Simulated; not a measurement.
# Ag2Dy2Er2, r2SCAN: a self-consistent calculation at fixed positions

Program: an electronic-structure code (development build), plane waves with its own PAW datasets. The cell is a known structure type with other elements put in, at an estimated volume. It was generated, and needn't be a real material.

## Input

Lengths are in Å, energies in eV and positions fractional. Keys for the starting density, mixing and convergence are left out.

```yaml
crystal:
  lattice:
    - [4.673147, 0.0, 0.0]
    - [-2.336573, 4.047067, 0.0]
    - [0.0, 0.0, 7.328548]
  atoms:
    - { symbol: Ag, position: [0.6667, 0.3333, 0.30797] }
    - { symbol: Ag, position: [0.3334, 0.6667, 0.80797] }
    - { symbol: Dy, position: [0.6667, 0.3333, 0.72] }
    - { symbol: Dy, position: [0.3334, 0.6667, 0.22] }
    - { symbol: Er, position: [0.0, 0.0, 0.0] }
    - { symbol: Er, position: [0.0, 0.0, 0.5] }
kpoints:
  mp_grid: { grid: [5, 5, 3], shift: [0.0, 0.0, 0.5] }
magnetization:
  spin_polarized: false
scf:
  occupations: { method: fermi_dirac }
  lower_state_search: standard
hamiltonian:
  pseudopotentials: { kind: paw }
  xc: r2scan
basis:
  ecutwfc: 500
```

## Result

- Free energy: -60628.0024 eV per cell, -10104.6671 eV per atom (its zero depends on the PAW datasets)
- Energy extrapolated to zero smearing: -60627.3817 eV per cell
- Valence electrons: 122
- k-points at the start of the run: 24
- Spin: not polarised

Electrons near each atom are the smooth valence density's integral over a sphere (radii in Å: Ag 1.40, Dy 1.40, Er 1.40). The spheres may overlap, only waves up to 11 Å⁻¹ are summed, and the values aren't ionic charges.

| Atom | Electrons |
|---|---|
| Ag 1 | 18.35 |
| Ag 2 | 18.35 |
| Dy 3 | 18.05 |
| Dy 4 | 18.05 |
| Er 5 | 20.07 |
| Er 6 | 20.07 |

Long-wave Fourier components of the smooth valence density, as its integral over the cell times exp(-iG·r), in electrons:

| h k l | d, Å | Re | Im |
|---|---|---|---|
| 0 1 0 | 4.047 | 4.02 | 0.00 |
| 1 0 0 | 4.047 | 4.01 | 0.01 |
| 1 -1 0 | 4.047 | 4.01 | 0.01 |
| 0 0 2 | 3.664 | -15.5 | 8.54 |
| 0 1 1 | 3.543 | 1.10 | 13.2 |
| 0 1 -1 | 3.543 | -1.10 | 13.2 |
| 1 0 1 | 3.543 | -1.10 | -13.2 |
| 1 0 -1 | 3.543 | 1.09 | -13.2 |
| 1 -1 1 | 3.543 | 1.10 | 13.2 |
| 1 -1 -1 | 3.543 | -1.09 | 13.2 |
| 0 1 2 | 2.716 | 46.6 | -3.43 |
| 0 1 -2 | 2.716 | 46.6 | 3.43 |
| 1 0 2 | 2.716 | 46.6 | -3.44 |
| 1 0 -2 | 2.716 | 46.6 | 3.42 |

This state isn't known to be the ground state.
